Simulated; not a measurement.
# Ag6S8P2, a composed functional: a self-consistent calculation at fixed positions

Program: an electronic-structure code (development build), plane waves with its own PAW datasets. The cell matches entry 1510028 of the Crystallography Open Database, at 1.043 times its volume per atom.

## Input

Lengths are in Å, energies in eV and positions fractional. Keys for the starting density, mixing and convergence are left out.

```yaml
crystal:
  lattice:
    - [7.754777, 0.0, 0.0]
    - [0.0, 6.954656, 0.0]
    - [0.0, 0.0, 6.597695]
  atoms:
    - { symbol: Ag, position: [0.0, 0.645, 0.1202] }
    - { symbol: Ag, position: [0.5, 0.355, 0.6202] }
    - { symbol: S, position: [0.0, 0.3068, 0.2818] }
    - { symbol: S, position: [0.5, 0.6932, 0.7818] }
    - { symbol: S, position: [0.0, 0.5781, 0.7234] }
    - { symbol: S, position: [0.5, 0.4219, 0.2234] }
    - { symbol: S, position: [0.7193, 0.8426, 0.1926] }
    - { symbol: S, position: [0.7807, 0.1574, 0.6926] }
    - { symbol: S, position: [0.2807, 0.8426, 0.1926] }
    - { symbol: S, position: [0.2193, 0.1574, 0.6926] }
    - { symbol: Ag, position: [0.72864, 0.20168, 0.07035] }
    - { symbol: Ag, position: [0.77136, 0.79832, 0.57035] }
    - { symbol: Ag, position: [0.27136, 0.20168, 0.07035] }
    - { symbol: Ag, position: [0.22864, 0.79832, 0.57035] }
    - { symbol: P, position: [0.0, 0.3052, 0.5958] }
    - { symbol: P, position: [0.5, 0.6948, 0.0958] }
kpoints:
  mp_grid: { grid: [3, 3, 3], shift: [0.5, 0.5, 0.5] }
magnetization:
  spin_polarized: false
scf:
  occupations: { method: fermi_dirac, width: 0.1474 }
  lower_state_search: "off"
hamiltonian:
  pseudopotentials: { kind: paw }
  xc: { exchange: pbe, correlation: pbe }
basis:
  ecutwfc: 420
```

## Result

- Free energy: -54274.1643 eV per cell, -3392.1353 eV per atom (its zero depends on the PAW datasets)
- Energy extrapolated to zero smearing: -54274.1621 eV per cell
- Valence electrons: 172
- k-points at the start of the run: 8
- Spin: not polarised

Electrons near each atom are the smooth valence density's integral over a sphere (radii in Å: Ag 1.40, S 1.32, P 1.39). The spheres may overlap, only waves up to 11 Å⁻¹ are summed, and the values aren't ionic charges.

| Atom | Electrons |
|---|---|
| Ag 1 | 17.96 |
| Ag 2 | 17.96 |
| S 3 | 5.46 |
| S 4 | 5.46 |
| S 5 | 5.47 |
| S 6 | 5.47 |
| S 7 | 5.44 |
| S 8 | 5.44 |
| S 9 | 5.44 |
| S 10 | 5.44 |
| Ag 11 | 18.00 |
| Ag 12 | 18.00 |
| Ag 13 | 18.00 |
| Ag 14 | 18.00 |
| P 15 | 5.38 |
| P 16 | 5.38 |

Long-wave Fourier components of the smooth valence density, as its integral over the cell times exp(-iG·r), in electrons:

| h k l | d, Å | Re | Im |
|---|---|---|---|
| 0 1 0 | 6.955 | -4.67 | 0.00 |
| 1 1 0 | 5.178 | 0.00 | 20.6 |
| 1 -1 0 | 5.178 | 0.00 | -20.6 |
| 1 0 1 | 5.025 | 5.81 | -11.5 |
| 1 0 -1 | 5.025 | 5.81 | 11.5 |
| 0 1 1 | 4.787 | -3.88 | -25.7 |
| 0 1 -1 | 4.787 | 3.88 | -25.7 |
| 1 1 1 | 4.073 | -12.9 | 10.2 |
| 1 1 -1 | 4.073 | -12.9 | -10.2 |
| 1 -1 1 | 4.073 | -12.9 | 10.2 |
| 1 -1 -1 | 4.073 | -12.9 | -10.2 |
| 2 0 0 | 3.877 | -21.4 | 0.00 |
| 0 2 0 | 3.477 | -62.0 | 0.00 |
| 2 1 0 | 3.387 | -47.9 | 0.00 |

This state isn't known to be the ground state.
